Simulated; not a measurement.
# Co4O8, r2SCAN: a self-consistent calculation at fixed positions

Program: an electronic-structure code (development build), plane waves with its own PAW datasets. The cell is a known structure type with other elements put in, at an estimated volume. It was generated, and needn't be a real material.

## Input

Lengths are in Å, energies in eV and positions fractional. Keys for the starting density, mixing and convergence are left out.

```yaml
crystal:
  lattice:
    - [4.773781, 0.0, 0.0]
    - [0.0, 4.954635, 0.0]
    - [0.0, 0.0, 4.782259]
  atoms:
    - { symbol: Co, position: [0.267, 0.03, 0.25] }
    - { symbol: Co, position: [0.733, 0.97, 0.75] }
    - { symbol: Co, position: [0.733, 0.53, 0.25] }
    - { symbol: Co, position: [0.267, 0.47, 0.75] }
    - { symbol: O, position: [0.068, 0.361, 0.106] }
    - { symbol: O, position: [0.932, 0.639, 0.606] }
    - { symbol: O, position: [0.932, 0.861, 0.106] }
    - { symbol: O, position: [0.068, 0.139, 0.606] }
    - { symbol: O, position: [0.537, 0.229, 0.0] }
    - { symbol: O, position: [0.463, 0.771, 0.5] }
    - { symbol: O, position: [0.463, 0.729, 0.0] }
    - { symbol: O, position: [0.537, 0.271, 0.5] }
kpoints:
  mp_grid: { grid: [4, 4, 4], shift: [0.5, 0.0, 0.0] }
magnetization:
  spin_polarized: false
scf:
  occupations: { method: fermi_dirac }
  lower_state_search: "off"
hamiltonian:
  pseudopotentials: { kind: paw }
  xc: r2scan
basis:
  ecutwfc: 500
```

## Result

- Free energy: -25060.0681 eV per cell, -2088.3390 eV per atom (its zero depends on the PAW datasets)
- Energy extrapolated to zero smearing: -25059.9089 eV per cell
- Valence electrons: 116
- k-points at the start of the run: 18
- Spin: not polarised

Electrons near each atom are the smooth valence density's integral over a sphere (radii in Å: Co 1.39, O 0.95). The spheres may overlap, only waves up to 11 Å⁻¹ are summed, and the values aren't ionic charges.

| Atom | Electrons |
|---|---|
| Co 1 | 16.99 |
| Co 2 | 16.99 |
| Co 3 | 16.99 |
| Co 4 | 16.99 |
| O 5 | 5.55 |
| O 6 | 5.55 |
| O 7 | 5.55 |
| O 8 | 5.55 |
| O 9 | 5.55 |
| O 10 | 5.55 |
| O 11 | 5.55 |
| O 12 | 5.55 |

Long-wave Fourier components of the smooth valence density, as the integral over the cell of the density times exp(-iG·r), in electrons:

| h k l | d, Å | Re | Im |
|---|---|---|---|
| 1 0 0 | 4.774 | -7.42 | 0.00 |
| 1 1 0 | 3.438 | -11.5 | 0.00 |
| 1 -1 0 | 3.438 | 11.5 | 0.00 |
| 1 1 1 | 2.791 | -43.7 | 4.05 |
| 1 1 -1 | 2.791 | 43.7 | 4.05 |
| 1 -1 1 | 2.791 | -43.7 | 4.05 |
| 1 -1 -1 | 2.791 | 43.7 | 4.05 |
| 0 2 0 | 2.477 | 24.2 | 0.00 |
| 0 0 2 | 2.391 | -25.5 | -14.3 |
| 2 0 0 | 2.387 | -19.9 | 0.00 |
| 0 2 1 | 2.200 | -7.00 | 6.85 |
| 0 2 -1 | 2.200 | 7.00 | 6.85 |
| 1 2 0 | 2.199 | 6.32 | 0.00 |
| 1 -2 0 | 2.199 | 6.32 | 0.00 |

This state isn't known to be the ground state. Spin polarisation was switched off, and a magnetic state may lie much lower.
